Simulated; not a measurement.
# Nb4S8Si, r2SCAN: a self-consistent calculation at fixed positions

Program: an electronic-structure code (development build), plane waves with its own PAW datasets. The cell is a known structure type with other elements put in, then strained and with its atoms displaced. It was generated, and needn't be a real material.

## Input

Lengths are in Å, energies in eV and positions fractional. Keys for the starting density, mixing and convergence are left out.

```yaml
crystal:
  lattice:
    - [-0.000277, 4.956085, 4.957752]
    - [4.956096, -0.000274, 4.957749]
    - [4.956619, 4.956605, -0.000797]
  atoms:
    - { symbol: Nb, position: [0.415004, 0.389223, 0.355905] }
    - { symbol: Nb, position: [0.819866, 0.399511, 0.394052] }
    - { symbol: Nb, position: [0.35942, 0.359926, 0.857688] }
    - { symbol: Nb, position: [0.425297, 0.824106, 0.360637] }
    - { symbol: S, position: [0.687557, 0.652714, 0.592527] }
    - { symbol: S, position: [0.077421, 0.674865, 0.625114] }
    - { symbol: S, position: [0.633098, 0.608018, 0.125898] }
    - { symbol: S, position: [0.645471, 0.09444, 0.641119] }
    - { symbol: S, position: [0.114698, 0.167374, 0.114518] }
    - { symbol: S, position: [0.572236, 0.128203, 0.117322] }
    - { symbol: S, position: [0.140989, 0.115965, 0.656177] }
    - { symbol: S, position: [0.146782, 0.627185, 0.107027] }
    - { symbol: Si, position: [0.986725, 0.020916, 0.993545] }
kpoints:
  mp_grid: { grid: [3, 3, 3], shift: [0.0, 0.0, 0.0] }
magnetization:
  spin_polarized: false
scf:
  occupations: { method: fermi_dirac }
  lower_state_search: "off"
hamiltonian:
  pseudopotentials: { kind: paw }
  xc: r2scan
basis:
  ecutwfc: 500
```

## Result

- Free energy: -26149.7189 eV per cell, -2011.5168 eV per atom (its zero depends on the PAW datasets)
- Energy extrapolated to zero smearing: -26149.6166 eV per cell
- Valence electrons: 104
- k-points at the start of the run: 14
- Spin: not polarised

Electrons near each atom are the smooth valence density's integral over a sphere (radii in Å: Nb 1.40, S 1.32, Si 1.40). The spheres may overlap, only waves up to 11 Å⁻¹ are summed, and the values aren't ionic charges.

| Atom | Electrons |
|---|---|
| Nb 1 | 11.49 |
| Nb 2 | 11.59 |
| Nb 3 | 11.58 |
| Nb 4 | 11.57 |
| S 5 | 5.39 |
| S 6 | 5.30 |
| S 7 | 5.97 |
| S 8 | 5.48 |
| S 9 | 5.72 |
| S 10 | 5.73 |
| S 11 | 5.62 |
| S 12 | 5.49 |
| Si 13 | 3.85 |

Long-wave Fourier components of the smooth valence density, as its integral over the cell times exp(-iG·r), in electrons:

| h k l | d, Å | Re | Im |
|---|---|---|---|
| 0 0 1 | 5.725 | -11.2 | -13.5 |
| 1 0 0 | 5.724 | -16.6 | -7.45 |
| 0 1 0 | 5.724 | -14.8 | -10.7 |
| 1 1 1 | 5.723 | -17.2 | 8.50 |
| 1 1 0 | 4.958 | 1.66 | -0.24 |
| 0 1 1 | 4.957 | 8.16 | 0.76 |
| 1 0 1 | 4.957 | 7.50 | -0.01 |
| 1 0 -1 | 3.506 | 0.56 | -14.5 |
| 0 1 -1 | 3.506 | 1.02 | -9.33 |
| 1 2 1 | 3.505 | 2.10 | 4.12 |
| 2 1 1 | 3.505 | 3.65 | -0.96 |
| 1 1 2 | 3.505 | 1.96 | 1.99 |
| 1 -1 0 | 3.505 | 4.45 | -2.36 |
| 1 1 -1 | 2.990 | 8.43 | 13.7 |

This state isn't known to be the ground state.
